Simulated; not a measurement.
# La2PdO4, PBE +U: a self-consistent calculation at fixed positions

Program: an electronic-structure code (development build), plane waves with its own PAW datasets. The cell is strained, with displaced atoms. It was generated, and needn't be a real material.

## Input

Lengths are in Å, energies in eV and positions fractional. Keys for the starting density, mixing and convergence are left out.

```yaml
crystal:
  lattice:
    - [0.031212, 4.162752, 0.052659]
    - [4.043153, 0.031212, 0.010478]
    - [2.020878, 2.015038, -6.40591]
  atoms:
    - { symbol: La, position: [0.343713, 0.349649, 0.304242] }
    - { symbol: La, position: [0.656194, 0.667145, 0.711898] }
    - { symbol: Pd, position: [0.99145, 0.035295, 0.974813], spin: 1.0 }
    - { symbol: O, position: [0.442991, 0.999802, 0.025442] }
    - { symbol: O, position: [0.99889, 0.472833, 0.997454] }
    - { symbol: O, position: [0.755306, 0.198608, 0.518048] }
    - { symbol: O, position: [0.317505, 0.781713, 0.484766] }
kpoints:
  mp_grid: { grid: [5, 5, 3], shift: [0.0, 0.5, 0.5] }
magnetization:
  spin_polarized: true
scf:
  occupations: { method: fermi_dirac }
hamiltonian:
  pseudopotentials: { kind: paw }
  xc: pbe
  hubbard:
    sites: [{ species: Pd, l: d, u_eff: 2.34 }]
    projectors: all-electron-ortho-atomic
basis:
  ecutwfc: 420
```

## Result

- Free energy: -21748.9263 eV per cell, -3106.9895 eV per atom (its zero depends on the PAW datasets)
- Energy extrapolated to zero smearing: -21748.9127 eV per cell
- Valence electrons: 64
- k-points at the start of the run: 38
- Spin: collinear, with every site's spin moment under 0.01 μB

Electrons near each atom are the smooth valence density's integral over a sphere (radii in Å: La 1.40, Pd 1.40, O 0.95). The spheres may overlap, only waves up to 11 Å⁻¹ are summed, and the values aren't ionic charges.

| Atom | Electrons |
|---|---|
| La 1 | 8.25 |
| La 2 | 8.31 |
| Pd 3 | 17.67 |
| O 4 | 5.61 |
| O 5 | 5.70 |
| O 6 | 5.69 |
| O 7 | 5.69 |

Eigenvalues of the Hubbard occupation matrices (spin up; spin down):

- Pd 3 4d: 0.51 0.95 0.97 0.98 0.98; 0.51 0.95 0.97 0.98 0.98

Long-wave Fourier components of the smooth valence density, as its integral over the cell times exp(-iG·r), in electrons:

| h k l | d, Å | Re | Im |
|---|---|---|---|
| 0 0 1 | 6.436 | 10.9 | 2.09 |
| 1 0 0 | 3.989 | 5.45 | -0.59 |
| 1 0 1 | 3.931 | 6.90 | 2.19 |
| 0 1 0 | 3.862 | 9.77 | -3.35 |
| 0 1 1 | 3.852 | 4.52 | -1.93 |
| 0 0 2 | 3.218 | 22.4 | 3.05 |
| 1 0 -1 | 3.026 | 22.7 | -3.71 |
| 1 0 2 | 2.950 | 17.9 | 3.38 |
| 0 1 -1 | 2.950 | 14.9 | -4.45 |
| 0 1 2 | 2.935 | 18.7 | -2.24 |
| 1 1 1 | 2.922 | 2.06 | -1.14 |
| 1 -1 0 | 2.878 | 1.45 | 5.23 |
| 1 1 0 | 2.682 | 7.35 | -5.10 |
| 1 -1 -1 | 2.641 | 9.01 | -2.59 |

This state isn't known to be the ground state.
